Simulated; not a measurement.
# Ge2Zn4, PBE: a self-consistent calculation at fixed positions

Program: an electronic-structure code (development build), plane waves with its own PAW datasets. The cell is a known structure type with other elements put in, then strained and with its atoms displaced. It was generated, and needn't be a real material.

## Input

Lengths are in Å, energies in eV and positions fractional. Keys for the starting density, mixing and convergence are left out.

```yaml
crystal:
  lattice:
    - [0.009394, 3.61691, 3.833361]
    - [3.625742, 0.074508, 3.768248]
    - [3.781331, 3.707385, -0.081081]
  atoms:
    - { symbol: Ge, position: [0.024901, 0.086598, 0.908735] }
    - { symbol: Ge, position: [0.269142, 0.194086, 0.292336] }
    - { symbol: Zn, position: [0.625058, 0.712745, 0.57388] }
    - { symbol: Zn, position: [0.188427, 0.574793, 0.622875] }
    - { symbol: Zn, position: [0.635483, 0.63039, 0.097364] }
    - { symbol: Zn, position: [0.609965, 0.21992, 0.611275] }
kpoints:
  mp_grid: { grid: [4, 4, 4], shift: [0.5, 0.5, 0.5] }
magnetization:
  spin_polarized: false
scf:
  occupations: { method: fermi_dirac }
  lower_state_search: "off"
hamiltonian:
  pseudopotentials: { kind: paw }
  xc: pbe
basis:
  ecutwfc: 420
```

## Result

- Free energy: -21863.3800 eV per cell, -3643.8967 eV per atom (its zero depends on the PAW datasets)
- Energy extrapolated to zero smearing: -21863.3382 eV per cell
- Valence electrons: 76
- k-points at the start of the run: 32
- Spin: not polarised

Electrons near each atom are the smooth valence density's integral over a sphere (radii in Å: Ge 1.40, Zn 1.40). The spheres may overlap, only waves up to 11 Å⁻¹ are summed, and the values aren't ionic charges.

| Atom | Electrons |
|---|---|
| Ge 1 | 12.72 |
| Ge 2 | 12.77 |
| Zn 3 | 11.41 |
| Zn 4 | 11.68 |
| Zn 5 | 11.26 |
| Zn 6 | 11.71 |

Long-wave Fourier components of the smooth valence density, as its integral over the cell times exp(-iG·r), in electrons:

| h k l | d, Å | Re | Im |
|---|---|---|---|
| 0 0 1 | 4.420 | -8.87 | 7.22 |
| 1 1 1 | 4.298 | -3.00 | -2.37 |
| 1 0 0 | 4.273 | -7.53 | -1.52 |
| 0 1 0 | 4.179 | -2.34 | -4.96 |
| 1 1 0 | 3.839 | -2.82 | -9.24 |
| 0 1 1 | 3.694 | 4.20 | -1.13 |
| 1 0 1 | 3.622 | 6.98 | 8.16 |
| 1 0 -1 | 2.715 | 16.3 | -2.07 |
| 1 1 2 | 2.646 | 16.4 | -4.40 |
| 0 1 -1 | 2.639 | 9.94 | 0.06 |
| 2 1 1 | 2.631 | 18.0 | -0.95 |
| 1 2 1 | 2.612 | 21.0 | 11.5 |
| 1 -1 0 | 2.530 | 18.3 | 3.23 |
| 1 1 -1 | 2.332 | 16.4 | -26.6 |

This state isn't known to be the ground state.
